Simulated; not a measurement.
# Tl2FeF6Na, PBE: a self-consistent calculation at fixed positions

Program: an electronic-structure code (development build), plane waves with its own PAW datasets. The cell is a known structure type with other elements put in, then strained and with its atoms displaced. It was generated, and needn't be a real material.

## Input

Lengths are in Å, energies in eV and positions fractional. Keys for the starting density, mixing and convergence are left out.

```yaml
crystal:
  lattice:
    - [0.081397, 3.905992, 4.077033]
    - [4.110546, -0.018498, 4.176928]
    - [4.049793, 3.945134, 0.042254]
  atoms:
    - { symbol: Tl, position: [0.267433, 0.235955, 0.251669] }
    - { symbol: Tl, position: [0.744403, 0.749295, 0.753889] }
    - { symbol: Fe, position: [0.99458, 0.006596, 0.989127] }
    - { symbol: F, position: [0.78237, 0.214012, 0.212838] }
    - { symbol: F, position: [0.220726, 0.78538, 0.227339] }
    - { symbol: F, position: [0.236621, 0.773729, 0.765943] }
    - { symbol: F, position: [0.787344, 0.218624, 0.773697] }
    - { symbol: F, position: [0.209836, 0.239243, 0.775756] }
    - { symbol: F, position: [0.771012, 0.7733, 0.230219] }
    - { symbol: Na, position: [0.496252, 0.497328, 0.501941] }
kpoints:
  mp_grid: { grid: [4, 4, 4], shift: [0.5, 0.0, 0.0] }
magnetization:
  spin_polarized: false
scf:
  occupations: { method: fermi_dirac }
  lower_state_search: "off"
hamiltonian:
  pseudopotentials: { kind: paw }
  xc: pbe
basis:
  ecutwfc: 420
```

## Result

- Free energy: -33708.1561 eV per cell, -3370.8156 eV per atom (its zero depends on the PAW datasets)
- Energy extrapolated to zero smearing: -33708.0312 eV per cell
- Valence electrons: 93
- k-points at the start of the run: 32
- Spin: not polarised

Electrons near each atom are the smooth valence density's integral over a sphere (radii in Å: Tl 1.40, Fe 1.40, F 0.96, Na 1.40). The spheres may overlap, only waves up to 11 Å⁻¹ are summed, and the values aren't ionic charges.

| Atom | Electrons |
|---|---|
| Tl 1 | 11.16 |
| Tl 2 | 11.16 |
| Fe 3 | 18.26 |
| F 4 | 6.77 |
| F 5 | 6.74 |
| F 6 | 6.74 |
| F 7 | 6.82 |
| F 8 | 6.73 |
| F 9 | 6.72 |
| Na 10 | 8.56 |

Long-wave Fourier components of the smooth valence density, as its integral over the cell times exp(-iG·r), in electrons:

| h k l | d, Å | Re | Im |
|---|---|---|---|
| 0 1 0 | 4.714 | 13.0 | -0.58 |
| 1 1 1 | 4.686 | 12.7 | 0.64 |
| 0 0 1 | 4.624 | 11.7 | 1.08 |
| 1 0 0 | 4.564 | 11.3 | 0.24 |
| 1 1 0 | 4.104 | 15.2 | -0.93 |
| 0 1 1 | 4.038 | 15.6 | -2.25 |
| 1 0 1 | 3.934 | 15.5 | 3.24 |
| 1 2 1 | 2.930 | 21.6 | -0.03 |
| 0 1 -1 | 2.861 | 20.9 | -0.19 |
| 1 0 -1 | 2.829 | 20.9 | -0.14 |
| 1 1 2 | 2.826 | 20.9 | 0.34 |
| 2 1 1 | 2.820 | 20.9 | 0.68 |
| 1 -1 0 | 2.810 | 21.0 | 1.97 |
| 1 2 0 | 2.494 | 4.25 | -0.83 |

This state isn't known to be the ground state.
